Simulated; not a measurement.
# Ge2Al2Nd, PBE: a self-consistent calculation at fixed positions

Program: an electronic-structure code (development build), plane waves with its own PAW datasets. The cell is strained, with displaced atoms. It was generated, and needn't be a real material.

## Input

Lengths are in Å, energies in eV and positions fractional. Keys for the starting density, mixing and convergence are left out.

```yaml
crystal:
  lattice:
    - [2.16432, 3.701731, 0.0525]
    - [-2.161383, 3.700036, 0.044068]
    - [0.013494, 0.089227, 6.820926]
  atoms:
    - { symbol: Ge, position: [0.311186, 0.377555, 0.274771] }
    - { symbol: Ge, position: [0.673464, 0.666876, 0.723622] }
    - { symbol: Al, position: [0.353111, 0.326876, 0.647882] }
    - { symbol: Al, position: [0.657901, 0.652163, 0.363612] }
    - { symbol: Nd, position: [0.018677, 0.975539, 0.987948] }
kpoints:
  mp_grid: { grid: [5, 5, 3], shift: [0.5, 0.5, 0.5] }
magnetization:
  spin_polarized: false
scf:
  occupations: { method: fermi_dirac }
  lower_state_search: "off"
hamiltonian:
  pseudopotentials: { kind: paw }
  xc: pbe
basis:
  ecutwfc: 420
```

## Result

- Free energy: -16996.2595 eV per cell, -3399.2519 eV per atom (its zero depends on the PAW datasets)
- Energy extrapolated to zero smearing: -16995.9327 eV per cell
- Valence electrons: 48
- k-points at the start of the run: 38
- Spin: not polarised

Electrons near each atom are the smooth valence density's integral over a sphere (radii in Å: Ge 1.40, Al 1.40, Nd 1.40). The spheres may overlap, only waves up to 11 Å⁻¹ are summed, and the values aren't ionic charges.

| Atom | Electrons |
|---|---|
| Ge 1 | 13.17 |
| Ge 2 | 13.23 |
| Al 3 | 2.20 |
| Al 4 | 2.17 |
| Nd 5 | 11.53 |

Long-wave Fourier components of the smooth valence density, as its integral over the cell times exp(-iG·r), in electrons:

| h k l | d, Å | Re | Im |
|---|---|---|---|
| 0 0 1 | 6.819 | 4.87 | 0.97 |
| 1 0 0 | 3.736 | -2.06 | -1.40 |
| 0 1 0 | 3.733 | -6.12 | 3.09 |
| 1 1 0 | 3.700 | -2.47 | 1.20 |
| 0 0 2 | 3.410 | -12.6 | 0.99 |
| 1 0 1 | 3.299 | -8.32 | -1.32 |
| 1 1 1 | 3.288 | 26.0 | -0.86 |
| 0 1 1 | 3.288 | -5.35 | 3.58 |
| 0 1 -1 | 3.261 | 24.4 | -2.07 |
| 1 0 -1 | 3.254 | 26.2 | -0.55 |
| 1 1 -1 | 3.217 | -7.89 | 1.38 |
| 1 1 2 | 2.541 | 8.02 | 0.74 |
| 1 0 2 | 2.539 | 16.9 | 0.92 |
| 0 1 2 | 2.530 | 19.1 | -0.34 |

This state isn't known to be the ground state.
